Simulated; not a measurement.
# I2Cu4Cl6, BLYP: a self-consistent calculation at fixed positions

Program: an electronic-structure code (development build), plane waves with its own PAW datasets. The cell is a slab in vacuum. It was generated, and needn't be a real material.

## Input

Lengths are in Å, energies in eV and positions fractional. Keys for the starting density, mixing and convergence are left out.

```yaml
crystal:
  lattice:
    - [7.481974, 0.0, 0.0]
    - [-1.889811, -7.729704, 0.0]
    - [0.0, 0.0, 21.20942602]
  atoms:
    - { symbol: I, position: [0.297772, 0.68219, 0.45648194] }
    - { symbol: I, position: [0.698433, 0.301188, 0.59409829] }
    - { symbol: Cu, position: [0.831677, 0.845979, 0.53565694], spin: -1.0 }
    - { symbol: Cu, position: [0.163707, 0.146419, 0.40123391], spin: 1.0 }
    - { symbol: Cu, position: [0.172973, 0.164401, 0.52882412], spin: 1.0 }
    - { symbol: Cu, position: [0.835661, 0.846762, 0.40076521], spin: 1.0 }
    - { symbol: Cl, position: [0.894208, 0.114668, 0.46458992] }
    - { symbol: Cl, position: [0.131515, 0.897549, 0.59696553] }
    - { symbol: Cl, position: [0.833313, 0.605836, 0.45954516] }
    - { symbol: Cl, position: [0.174521, 0.408618, 0.59848755] }
    - { symbol: Cl, position: [0.594751, 0.820097, 0.59923479] }
    - { symbol: Cl, position: [0.398746, 0.158956, 0.45906312] }
kpoints:
  mp_grid: { grid: [3, 3, 1], shift: [0.5, 0.5, 0.0] }
magnetization:
  spin_polarized: true
scf:
  occupations: { method: fermi_dirac }
hamiltonian:
  pseudopotentials: { kind: paw }
  xc: blyp
efield:
  axis: 3
  dipole_correction: true
basis:
  ecutwfc: 420
```

## Result

- Free energy: -48106.1760 eV per cell, -4008.8480 eV per atom (its zero depends on the PAW datasets)
- Energy extrapolated to zero smearing: -48105.9147 eV per cell
- Valence electrons: 152
- k-points at the start of the run: 5
- Spin: collinear
- Total spin moment of the cell: about -3.5 μB

Electrons near each atom are the smooth valence density's integral over a sphere (radii in Å: I 1.40, Cu 1.40, Cl 1.28). The spheres may overlap, only waves up to 11 Å⁻¹ are summed, and the values aren't ionic charges. The spin moments are the program's own, from other spheres that don't overlap.

| Atom | Electrons | Spin moment, μB |
|---|---|---|
| I 1 | 14.90 | -0.60 |
| I 2 | 14.84 | -0.81 |
| Cu 3 | 18.26 | -0.30 |
| Cu 4 | 18.37 | -0.04 |
| Cu 5 | 18.31 | -0.26 |
| Cu 6 | 18.14 | -0.03 |
| Cl 7 | 6.20 | -0.02 |
| Cl 8 | 6.07 | -0.18 |
| Cl 9 | 6.13 | -0.10 |
| Cl 10 | 6.01 | -0.33 |
| Cl 11 | 6.08 | -0.24 |
| Cl 12 | 6.26 | -0.05 |

Long-wave Fourier components of the smooth valence density, as its integral over the cell times exp(-iG·r), in electrons:

| h k l | d, Å | Re | Im |
|---|---|---|---|
| 0 0 1 | 21.209 | -135 | -2.43 |
| 0 0 2 | 10.605 | 89.8 | 4.39 |
| 0 1 0 | 7.730 | 34.9 | -0.10 |
| 1 0 0 | 7.268 | 31.0 | -1.62 |
| 0 1 1 | 7.262 | -24.0 | -9.17 |
| 0 1 -1 | 7.262 | -37.8 | 7.91 |
| 0 0 3 | 7.070 | -34.8 | -4.85 |
| 1 0 1 | 6.875 | -35.1 | -5.57 |
| 1 0 -1 | 6.875 | -20.2 | 10.7 |
| 0 1 2 | 6.247 | 8.98 | 14.6 |
| 0 1 -2 | 6.247 | 32.3 | -9.76 |
| 1 -1 0 | 6.062 | 51.5 | 0.69 |
| 1 0 2 | 5.995 | 31.8 | 6.78 |
| 1 0 -2 | 5.995 | 6.08 | -16.8 |

This state isn't known to be the ground state.
